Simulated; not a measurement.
# Ce4In2Ge4, r2SCAN: a self-consistent calculation at fixed positions

Program: an electronic-structure code (development build), plane waves with its own PAW datasets. The cell is a known structure type with other elements put in, at an estimated volume. It was generated, and needn't be a real material.

## Input

Lengths are in Å, energies in eV and positions fractional. Keys for the starting density, mixing and convergence are left out.

```yaml
crystal:
  lattice:
    - [7.398287, 0.0, 0.0]
    - [0.0, 7.398287, 0.0]
    - [0.0, 0.0, 4.227795]
  atoms:
    - { symbol: Ce, position: [0.17813, 0.67813, 0.5] }
    - { symbol: Ce, position: [0.32187, 0.17813, 0.5] }
    - { symbol: Ce, position: [0.82187, 0.32187, 0.5] }
    - { symbol: Ce, position: [0.67813, 0.82187, 0.5] }
    - { symbol: In, position: [0.0, 0.0, 0.0] }
    - { symbol: In, position: [0.5, 0.5, 0.0] }
    - { symbol: Ge, position: [0.37847, 0.87847, 0.0] }
    - { symbol: Ge, position: [0.12153, 0.37847, 0.0] }
    - { symbol: Ge, position: [0.62153, 0.12153, 0.0] }
    - { symbol: Ge, position: [0.87847, 0.62153, 0.0] }
kpoints:
  mp_grid: { grid: [3, 3, 4], shift: [0.0, 0.0, 0.0] }
magnetization:
  spin_polarized: false
scf:
  occupations: { method: fermi_dirac, width: 0.0839 }
  lower_state_search: standard
hamiltonian:
  pseudopotentials: { kind: paw }
  xc: r2scan
basis:
  ecutwfc: 500
```

## Result

- Free energy: -54801.1293 eV per cell, -5480.1129 eV per atom (its zero depends on the PAW datasets)
- Energy extrapolated to zero smearing: -54800.8886 eV per cell
- Valence electrons: 130
- k-points at the start of the run: 9
- Spin: not polarised

Electrons near each atom are the smooth valence density's integral over a sphere (radii in Å: Ce 1.40, In 1.40, Ge 1.40). The spheres may overlap, only waves up to 11 Å⁻¹ are summed, and the values aren't ionic charges.

| Atom | Electrons |
|---|---|
| Ce 1 | 9.36 |
| Ce 2 | 9.36 |
| Ce 3 | 9.36 |
| Ce 4 | 9.36 |
| In 5 | 11.47 |
| In 6 | 11.47 |
| Ge 7 | 13.18 |
| Ge 8 | 13.18 |
| Ge 9 | 13.18 |
| Ge 10 | 13.18 |

Long-wave Fourier components of the smooth valence density, as its integral over the cell times exp(-iG·r), in electrons:

| h k l | d, Å | Re | Im |
|---|---|---|---|
| 1 1 0 | 5.231 | -10.7 | 0.00 |
| 1 -1 0 | 5.231 | -10.7 | 0.00 |
| 0 0 1 | 4.228 | 36.4 | 0.00 |
| 0 2 0 | 3.699 | 4.45 | 0.00 |
| 2 0 0 | 3.699 | 4.45 | 0.00 |
| 1 2 0 | 3.309 | 13.5 | 0.00 |
| 1 -2 0 | 3.309 | -13.5 | 0.00 |
| 2 1 0 | 3.309 | -13.5 | 0.00 |
| 2 -1 0 | 3.309 | 13.5 | 0.00 |
| 1 1 1 | 3.288 | -0.98 | 0.00 |
| 1 1 -1 | 3.288 | -0.98 | 0.00 |
| 1 -1 1 | 3.288 | -0.98 | 0.00 |
| 1 -1 -1 | 3.288 | -0.98 | 0.00 |
| 0 2 1 | 2.784 | 25.2 | 0.00 |

This state isn't known to be the ground state.
